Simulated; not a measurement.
# FeGe4O9, a composed functional: a self-consistent calculation at fixed positions

Program: an electronic-structure code (development build), plane waves with its own PAW datasets. The cell is a known structure type with other elements put in, then strained and with its atoms displaced. It was generated, and needn't be a real material.

## Input

Lengths are in Å, energies in eV and positions fractional. Keys for the starting density, mixing and convergence are left out.

```yaml
crystal:
  lattice:
    - [3.633497, 5.699987, 0.007328]
    - [3.641915, -5.705375, -0.002965]
    - [5.33327, -0.00773, -4.159899]
  atoms:
    - { symbol: Fe, position: [0.004569, 0.014803, 0.995257] }
    - { symbol: Ge, position: [0.319801, 0.703706, 0.980583] }
    - { symbol: O, position: [0.859974, 0.721388, 0.504015] }
    - { symbol: O, position: [0.291064, 0.143657, 0.47823] }
    - { symbol: Ge, position: [0.610847, 0.197098, 0.324548] }
    - { symbol: Ge, position: [0.799669, 0.384121, 0.706835] }
    - { symbol: O, position: [0.770007, 0.251491, 0.995832] }
    - { symbol: Ge, position: [0.988608, 0.011655, 0.518341] }
    - { symbol: O, position: [0.160419, 0.308521, 0.14958] }
    - { symbol: O, position: [0.683252, 0.848422, 0.847269] }
    - { symbol: O, position: [0.432683, 0.083992, 0.849544] }
    - { symbol: O, position: [0.935781, 0.563164, 0.131722] }
    - { symbol: O, position: [0.488118, 0.851041, 0.643682] }
    - { symbol: O, position: [0.171408, 0.527059, 0.340088] }
kpoints:
  mp_grid: { grid: [4, 4, 4], shift: [0.0, 0.5, 0.0] }
magnetization:
  spin_polarized: false
scf:
  occupations: { method: fermi_dirac, width: 0.0181 }
  lower_state_search: "off"
hamiltonian:
  pseudopotentials: { kind: paw }
  xc: { exchange: rpbe, correlation: lda }
basis:
  ecutwfc: 420
```

## Result

- Free energy: -27041.1504 eV per cell, -1931.5107 eV per atom (its zero depends on the PAW datasets)
- Energy extrapolated to zero smearing: -27041.1503 eV per cell
- Valence electrons: 126
- k-points at the start of the run: 32
- Spin: not polarised

Electrons near each atom are the smooth valence density's integral over a sphere (radii in Å: Fe 1.40, Ge 1.40, O 0.95). The spheres may overlap, only waves up to 11 Å⁻¹ are summed, and the values aren't ionic charges.

| Atom | Electrons |
|---|---|
| Fe 1 | 14.59 |
| Ge 2 | 16.40 |
| O 3 | 5.76 |
| O 4 | 5.95 |
| Ge 5 | 14.84 |
| Ge 6 | 14.52 |
| O 7 | 5.95 |
| Ge 8 | 15.74 |
| O 9 | 5.86 |
| O 10 | 6.04 |
| O 11 | 5.76 |
| O 12 | 5.87 |
| O 13 | 6.06 |
| O 14 | 5.85 |

Long-wave Fourier components of the smooth valence density, as its integral over the cell times exp(-iG·r), in electrons:

| h k l | d, Å | Re | Im |
|---|---|---|---|
| 0 1 1 | 5.712 | -13.4 | 15.8 |
| 1 -1 0 | 5.703 | -10.3 | -0.25 |
| 1 0 1 | 5.702 | -10.6 | -14.7 |
| 1 0 0 | 4.169 | 14.8 | 7.24 |
| 0 1 0 | 4.168 | 17.1 | -9.36 |
| 0 0 1 | 4.163 | 6.59 | 3.41 |
| 1 1 1 | 3.370 | 35.3 | -2.48 |
| 1 -1 -1 | 3.365 | -6.62 | 14.0 |
| 1 -1 1 | 3.360 | -7.64 | 12.8 |
| 1 -2 -1 | 3.296 | 10.2 | -5.61 |
| 1 1 2 | 3.296 | 6.31 | 0.36 |
| 2 -1 1 | 3.290 | 6.58 | -6.07 |
| 0 2 1 | 2.902 | -21.7 | 2.49 |
| 2 0 1 | 2.900 | -21.5 | 0.87 |

This state isn't known to be the ground state.
